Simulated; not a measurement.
# Si6Ge3C3, a composed functional: a self-consistent calculation at fixed positions

Program: an electronic-structure code (development build), plane waves with its own PAW datasets. The cell is a known structure type with other elements put in, at an estimated volume. It was generated, and needn't be a real material.

## Input

Lengths are in Å, energies in eV and positions fractional. Keys for the starting density, mixing and convergence are left out.

```yaml
crystal:
  lattice:
    - [3.440319, 1.986269, 3.904552]
    - [-3.440319, 1.986269, 3.904552]
    - [0.0, -3.972539, 3.904552]
  atoms:
    - { symbol: Si, position: [0.7762, 0.2238, 0.5] }
    - { symbol: Si, position: [0.5, 0.7762, 0.2238] }
    - { symbol: Si, position: [0.2238, 0.5, 0.7762] }
    - { symbol: Si, position: [0.2238, 0.7762, 0.5] }
    - { symbol: Si, position: [0.5, 0.2238, 0.7762] }
    - { symbol: Si, position: [0.7762, 0.5, 0.2238] }
    - { symbol: Ge, position: [0.0, 0.0, 0.0] }
    - { symbol: C, position: [0.0, 0.0, 0.5] }
    - { symbol: C, position: [0.5, 0.0, 0.0] }
    - { symbol: C, position: [0.0, 0.5, 0.0] }
    - { symbol: Ge, position: [0.3156, 0.3156, 0.3156] }
    - { symbol: Ge, position: [0.6844, 0.6844, 0.6844] }
kpoints:
  mp_grid: { grid: [4, 4, 4], shift: [0.5, 0.5, 0.5] }
magnetization:
  spin_polarized: false
scf:
  occupations: { method: gaussian, width: 0.0513 }
  lower_state_search: "off"
hamiltonian:
  pseudopotentials: { kind: paw }
  xc: { exchange: rpw86, correlation: lyp }
basis:
  ecutwfc: 420
```

## Result

- Free energy: -17607.2097 eV per cell, -1467.2675 eV per atom (its zero depends on the PAW datasets)
- Energy extrapolated to zero smearing: -17607.2059 eV per cell
- Valence electrons: 78
- k-points at the start of the run: 10
- Spin: not polarised

Electrons near each atom are the smooth valence density's integral over a sphere (radii in Å: Si 1.40, Ge 1.40, C 1.06). The spheres may overlap, only waves up to 11 Å⁻¹ are summed, and the values aren't ionic charges.

| Atom | Electrons |
|---|---|
| Si 1 | 5.41 |
| Si 2 | 5.41 |
| Si 3 | 5.41 |
| Si 4 | 5.41 |
| Si 5 | 5.41 |
| Si 6 | 5.41 |
| Ge 7 | 12.46 |
| C 8 | 4.50 |
| C 9 | 4.50 |
| C 10 | 4.50 |
| Ge 11 | 12.70 |
| Ge 12 | 12.70 |

Long-wave Fourier components of the smooth valence density, as its integral over the cell times exp(-iG·r), in electrons:

| h k l | d, Å | Re | Im |
|---|---|---|---|
| 0 1 0 | 5.311 | 2.14 | 0.00 |
| 0 0 1 | 5.311 | 2.14 | 0.00 |
| 1 0 0 | 5.311 | 2.14 | 0.00 |
| 0 1 1 | 4.177 | -4.29 | 0.00 |
| 1 1 0 | 4.177 | -4.29 | 0.00 |
| 1 0 1 | 4.177 | -4.29 | 0.00 |
| 1 1 1 | 3.905 | 10.2 | 0.00 |
| 0 1 -1 | 3.440 | 24.2 | 0.00 |
| 1 0 -1 | 3.440 | 24.2 | 0.00 |
| 1 -1 0 | 3.440 | 24.2 | 0.00 |
| 1 1 -1 | 2.888 | -3.52 | 0.00 |
| 1 -1 1 | 2.888 | -3.52 | 0.00 |
| 1 -1 -1 | 2.888 | -3.52 | 0.00 |
| 0 2 0 | 2.655 | 1.85 | 0.00 |

This state isn't known to be the ground state.
